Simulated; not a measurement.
# Y2Ir4Si4, r2SCAN: a self-consistent calculation at fixed positions

Program: an electronic-structure code (development build), plane waves with its own PAW datasets. The cell is a known structure type with other elements put in, then strained and with its atoms displaced. It was generated, and needn't be a real material.

## Input

Lengths are in Å, energies in eV and positions fractional. Keys for the starting density, mixing and convergence are left out.

```yaml
crystal:
  lattice:
    - [4.072765, 0.199395, -0.106934]
    - [0.199395, 4.299389, -0.021896]
    - [-0.256658, -0.052553, 9.928291]
  atoms:
    - { symbol: "Y", position: [0.242829, 0.257702, 0.737354] }
    - { symbol: "Y", position: [0.767791, 0.78505, 0.255635] }
    - { symbol: Ir, position: [0.213221, 0.261392, 0.383152] }
    - { symbol: Ir, position: [0.759204, 0.69502, 0.619367] }
    - { symbol: Si, position: [0.816201, 0.232746, 0.531363] }
    - { symbol: Si, position: [0.216161, 0.740252, 0.477106] }
    - { symbol: Si, position: [0.312547, 0.172332, 0.132483] }
    - { symbol: Si, position: [0.790168, 0.72124, 0.860479] }
    - { symbol: Ir, position: [0.758285, 0.217183, 0.004935] }
    - { symbol: Ir, position: [0.29584, 0.642495, 0.998981] }
kpoints:
  mp_grid: { grid: [5, 4, 2], shift: [0.0, 0.0, 0.0] }
magnetization:
  spin_polarized: false
scf:
  occupations: { method: fermi_dirac, width: 0.0107 }
  lower_state_search: "off"
hamiltonian:
  pseudopotentials: { kind: paw }
  xc: r2scan
basis:
  ecutwfc: 500
```

## Result

- Free energy: -58078.2151 eV per cell, -5807.8215 eV per atom (its zero depends on the PAW datasets)
- Energy extrapolated to zero smearing: -58078.2140 eV per cell
- Valence electrons: 106
- k-points at the start of the run: 22
- Spin: not polarised

Electrons near each atom are the smooth valence density's integral over a sphere (radii in Å: Y 1.40, Ir 1.40, Si 1.40). The spheres may overlap, only waves up to 11 Å⁻¹ are summed, and the values aren't ionic charges.

| Atom | Electrons |
|---|---|
| Y 1 | 8.91 |
| Y 2 | 8.90 |
| Ir 3 | 16.42 |
| Ir 4 | 16.50 |
| Si 5 | 4.25 |
| Si 6 | 4.00 |
| Si 7 | 3.92 |
| Si 8 | 3.74 |
| Ir 9 | 16.20 |
| Ir 10 | 16.18 |

Long-wave Fourier components of the smooth valence density, as its integral over the cell times exp(-iG·r), in electrons:

| h k l | d, Å | Re | Im |
|---|---|---|---|
| 0 0 1 | 9.918 | 4.97 | 0.05 |
| 0 0 2 | 4.959 | 18.2 | -1.73 |
| 0 1 0 | 4.284 | -8.86 | -3.29 |
| 1 0 0 | 4.055 | 2.84 | 0.72 |
| 0 1 -1 | 3.943 | 4.17 | 3.74 |
| 0 1 1 | 3.924 | -6.44 | -6.60 |
| 1 0 -1 | 3.823 | -1.04 | 1.73 |
| 1 0 1 | 3.688 | -12.2 | -0.15 |
| 0 0 3 | 3.306 | 32.5 | -0.96 |
| 0 1 -2 | 3.253 | -21.2 | -4.35 |
| 0 1 2 | 3.231 | 9.59 | -0.69 |
| 1 0 -2 | 3.221 | -21.4 | -2.68 |
| 1 1 0 | 3.095 | -11.0 | 2.68 |
| 1 0 2 | 3.063 | 16.0 | 2.14 |

This state isn't known to be the ground state.
